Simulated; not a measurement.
# Ge2, r2SCAN: a self-consistent calculation at fixed positions

Program: an electronic-structure code (development build), plane waves with its own PAW datasets. The cell is a known structure type with other elements put in, at an estimated volume. It was generated, and needn't be a real material.

## Input

Lengths are in Å, energies in eV and positions fractional. Keys for the starting density, mixing and convergence are left out.

```yaml
crystal:
  lattice:
    - [0.0, 2.827352, 2.827352]
    - [2.827352, 0.0, 2.827352]
    - [2.827352, 2.827352, 0.0]
  atoms:
    - { symbol: Ge, position: [0.0, 0.0, 0.0] }
    - { symbol: Ge, position: [0.25, 0.25, 0.25] }
kpoints:
  mp_grid: { grid: [6, 6, 6], shift: [0.0, 0.0, 0.0] }
magnetization:
  spin_polarized: false
scf:
  occupations: { method: tetrahedron }
  lower_state_search: "off"
hamiltonian:
  pseudopotentials: { kind: paw }
  xc: r2scan
basis:
  ecutwfc: 500
```

## Result

- Free energy: -8605.7739 eV per cell, -4302.8870 eV per atom (its zero depends on the PAW datasets)
- Valence electrons: 28
- k-points at the start of the run: 16
- Spin: not polarised

Electrons near each atom are the smooth valence density's integral over a sphere (radii in Å: Ge 1.40). The spheres may overlap, only waves up to 11 Å⁻¹ are summed, and the values aren't ionic charges.

| Atom | Electrons |
|---|---|
| Ge 1 | 13.05 |
| Ge 2 | 13.05 |

Long-wave Fourier components of the smooth valence density, as its integral over the cell times exp(-iG·r), in electrons:

| h k l | d, Å | Re | Im |
|---|---|---|---|
| 0 0 1 | 3.265 | 10.2 | -10.2 |
| 0 1 0 | 3.265 | 10.2 | -10.2 |
| 1 0 0 | 3.265 | 10.2 | -10.2 |
| 1 1 1 | 3.265 | 10.2 | 10.2 |
| 0 1 -1 | 1.999 | 14.5 | 0.00 |
| 1 0 -1 | 1.999 | 14.5 | 0.00 |
| 1 1 2 | 1.999 | 14.5 | 0.00 |
| 1 2 1 | 1.999 | 14.5 | 0.00 |
| 1 -1 0 | 1.999 | 14.5 | 0.00 |
| 2 1 1 | 1.999 | 14.5 | 0.00 |
| 0 1 2 | 1.705 | 6.29 | 6.29 |
| 0 2 1 | 1.705 | 6.29 | 6.29 |
| 1 0 2 | 1.705 | 6.29 | 6.29 |
| 1 2 2 | 1.705 | 6.29 | -6.29 |

This state isn't known to be the ground state.
